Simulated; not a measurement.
# Rh3BTm, r2SCANh: a self-consistent calculation at fixed positions

Program: an electronic-structure code (development build), plane waves with its own PAW datasets. The cell matches entry 1511316 of the Crystallography Open Database, at 1.038 times its volume per atom.

## Input

Lengths are in Å, energies in eV and positions fractional. Keys for the starting density, mixing and convergence are left out.

```yaml
crystal:
  lattice:
    - [4.18035177, 0.0, 0.0]
    - [0.0, 4.18035177, 0.0]
    - [0.0, 0.0, 4.18035177]
  atoms:
    - { symbol: Rh, position: [0.0, 0.5, 0.5], spin: 1.0 }
    - { symbol: Rh, position: [0.5, 0.0, 0.5], spin: 1.0 }
    - { symbol: Rh, position: [0.5, 0.5, 0.0], spin: 1.0 }
    - { symbol: B, position: [0.5, 0.5, 0.5], spin: 0.0 }
    - { symbol: Tm, position: [0.0, 0.0, 0.0], spin: 2.0 }
kpoints:
  mp_grid: { grid: [3, 3, 3], shift: [0, 0, 0] }
magnetization:
  spin_polarized: true
scf:
  occupations: { method: cold, width: 0.0107 }
hamiltonian:
  pseudopotentials: { kind: paw }
  xc: r2scanh
basis:
  ecutwfc: 500
```

## Result

The hybrid ran on the mesh above. Its free energy and density were then corrected to a 4×4×4 mesh, by adding the change that an r2SCAN run showed between the two meshes.

- Free energy: -32325.6086 eV per cell, -6465.1217 eV per atom (its zero depends on the PAW datasets)
- Valence electrons: 77
- Spin: collinear
- Total spin moment of the cell: about 1.5 μB

Electrons near each atom are the smooth valence density's integral over a sphere (radii in Å: Rh 1.40, B 1.15, Tm 1.40). The spheres may overlap, only waves up to 11 Å⁻¹ are summed, and the values aren't ionic charges. The spin moments are the program's own, from other spheres that don't overlap.

| Atom | Electrons | Spin moment, μB |
|---|---|---|
| Rh 1 | 16.51 | -0.07 |
| Rh 2 | 16.51 | -0.07 |
| Rh 3 | 16.51 | -0.07 |
| B 4 | 3.47 | 0.01 |
| Tm 5 | 20.76 | 2.00 |

Long-wave Fourier components of the smooth valence density, as its integral over the cell times exp(-iG·r), in electrons:

| h k l | d, Å | Re | Im |
|---|---|---|---|
| 0 0 1 | 4.180 | 3.04 | 0.00 |
| 0 1 0 | 4.180 | 3.04 | 0.00 |
| 1 0 0 | 4.180 | 3.04 | 0.00 |
| 0 1 1 | 2.956 | 6.08 | 0.00 |
| 0 1 -1 | 2.956 | 6.09 | 0.00 |
| 1 0 1 | 2.956 | 6.09 | 0.00 |
| 1 0 -1 | 2.956 | 6.09 | 0.00 |
| 1 1 0 | 2.956 | 6.09 | 0.00 |
| 1 -1 0 | 2.956 | 6.09 | 0.00 |
| 1 1 1 | 2.413 | 38.4 | 0.00 |
| 1 1 -1 | 2.413 | 38.3 | 0.00 |
| 1 -1 1 | 2.413 | 38.3 | 0.00 |
| 1 -1 -1 | 2.413 | 38.4 | 0.00 |
| 0 0 2 | 2.090 | 33.8 | 0.00 |

This state isn't known to be the ground state. A hybrid can settle in a wrong state on a partly filled d or f shell, so these values are doubtful.
